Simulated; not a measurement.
# Sb2W, PBEsol with spin-orbit coupling: a self-consistent calculation at fixed positions

Program: an electronic-structure code (development build), plane waves with its own PAW datasets. The cell is a known structure type with other elements put in, at an estimated volume. It was generated, and needn't be a real material.

## Input

Lengths are in Å, energies in eV and positions fractional. Keys for the starting density, mixing and convergence are left out.

```yaml
crystal:
  lattice:
    - [0.0, 3.723194, 0.0]
    - [3.723194, 0.0, 0.0]
    - [1.861597, 1.861597, -4.535478]
  atoms:
    - { symbol: Sb, position: [0.3347, 0.3347, 0.3306] }
    - { symbol: Sb, position: [0.6653, 0.6653, 0.6694] }
    - { symbol: W, position: [0.0, 0.0, 0.0] }
kpoints:
  mp_grid: { grid: [5, 5, 4], shift: [0.0, 0.0, 0.0] }
magnetization:
  noncollinear: true
  spin_orbit: true
scf:
  occupations: { method: fermi_dirac }
hamiltonian:
  pseudopotentials: { kind: paw_fr }
  xc: pbesol
basis:
  ecutwfc: 420
```

## Result

- Free energy: -23099.5302 eV per cell, -7699.8434 eV per atom (its zero depends on the PAW datasets)
- Energy extrapolated to zero smearing: -23099.4878 eV per cell
- Valence electrons: 44
- k-points at the start of the run: 33
- Spin: spinor wavefunctions, with every site's spin moment under 0.01 μB

Electrons near each atom are the smooth valence density's integral over a sphere (radii in Å: Sb 1.40, W 1.40). The spheres may overlap, only waves up to 11 Å⁻¹ are summed, and the values aren't ionic charges.

| Atom | Electrons |
|---|---|
| Sb 1 | 13.22 |
| Sb 2 | 13.22 |
| W 3 | 12.18 |

Long-wave Fourier components of the smooth valence density, as its integral over the cell times exp(-iG·r), in electrons:

| h k l | d, Å | Re | Im |
|---|---|---|---|
| 0 0 1 | 4.535 | -0.85 | 0.00 |
| 0 1 0 | 3.444 | -1.55 | 0.00 |
| 0 1 1 | 3.444 | -1.56 | 0.00 |
| 1 0 0 | 3.444 | -1.55 | 0.00 |
| 1 0 1 | 3.444 | -1.56 | 0.00 |
| 1 1 1 | 2.633 | 22.0 | 0.00 |
| 1 -1 0 | 2.633 | 22.0 | 0.00 |
| 0 1 2 | 2.347 | 19.2 | 0.00 |
| 0 1 -1 | 2.347 | 19.2 | 0.00 |
| 1 0 2 | 2.347 | 19.2 | 0.00 |
| 1 0 -1 | 2.347 | 19.2 | 0.00 |
| 1 1 0 | 2.277 | -1.70 | 0.00 |
| 1 1 2 | 2.277 | -1.71 | 0.00 |
| 1 -1 1 | 2.277 | -1.70 | 0.00 |

This state isn't known to be the ground state.
